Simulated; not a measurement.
# Zn4Pt4, PBE: a self-consistent calculation at fixed positions

Program: an electronic-structure code (development build), plane waves with its own PAW datasets. The cell is a crystal's, with a point defect. It was generated, and needn't be a real material.

## Input

Lengths are in Å, energies in eV and positions fractional. Keys for the starting density, mixing and convergence are left out.

```yaml
crystal:
  lattice:
    - [5.869429, 0.110726, 0.100142]
    - [0.110726, 5.697745, 0.158861]
    - [0.061365, 0.097347, 3.687954]
  atoms:
    - { symbol: Zn, position: [0.985752, 0.037573, 0.003729] }
    - { symbol: Pt, position: [0.937513, 0.540222, 0.97391] }
    - { symbol: Pt, position: [0.509523, 0.989786, 0.044418] }
    - { symbol: Pt, position: [0.515295, 0.500801, 0.024268] }
    - { symbol: Zn, position: [0.267685, 0.216394, 0.514512] }
    - { symbol: Pt, position: [0.252604, 0.782805, 0.490052] }
    - { symbol: Zn, position: [0.716764, 0.213397, 0.507731] }
    - { symbol: Zn, position: [0.725797, 0.741746, 0.513771] }
kpoints:
  mp_grid: { grid: [3, 3, 5], shift: [0.5, 0.5, 0.5] }
magnetization:
  spin_polarized: false
scf:
  occupations: { method: fermi_dirac }
  lower_state_search: "off"
hamiltonian:
  pseudopotentials: { kind: paw }
  xc: pbe
basis:
  ecutwfc: 420
```

## Result

- Free energy: -63369.6454 eV per cell, -7921.2057 eV per atom (its zero depends on the PAW datasets)
- Energy extrapolated to zero smearing: -63369.6047 eV per cell
- Valence electrons: 120
- k-points at the start of the run: 23
- Spin: not polarised

Electrons near each atom are the smooth valence density's integral over a sphere (radii in Å: Zn 1.40, Pt 1.40). The spheres may overlap, only waves up to 11 Å⁻¹ are summed, and the values aren't ionic charges.

| Atom | Electrons |
|---|---|
| Zn 1 | 11.30 |
| Pt 2 | 17.01 |
| Pt 3 | 17.24 |
| Pt 4 | 17.08 |
| Zn 5 | 11.40 |
| Pt 6 | 17.04 |
| Zn 7 | 11.52 |
| Zn 8 | 11.74 |

Long-wave Fourier components of the smooth valence density, as its integral over the cell times exp(-iG·r), in electrons:

| h k l | d, Å | Re | Im |
|---|---|---|---|
| 1 0 0 | 5.864 | -11.3 | 4.19 |
| 0 1 0 | 5.689 | 2.58 | 7.50 |
| 1 1 0 | 4.161 | -1.08 | -6.59 |
| 1 -1 0 | 4.010 | -5.69 | -9.06 |
| 0 0 1 | 3.682 | 6.18 | -2.27 |
| 0 1 1 | 3.169 | -7.66 | -4.74 |
| 1 0 1 | 3.165 | -0.30 | 15.9 |
| 1 0 -1 | 3.074 | 2.62 | 3.50 |
| 0 1 -1 | 3.019 | -8.83 | 1.97 |
| 2 0 0 | 2.932 | 2.36 | 1.97 |
| 1 1 1 | 2.846 | -3.13 | -4.67 |
| 0 2 0 | 2.844 | 4.52 | -11.2 |
| 1 -1 -1 | 2.733 | 1.03 | -0.93 |
| 1 -1 1 | 2.691 | 3.49 | 1.77 |

This state isn't known to be the ground state.
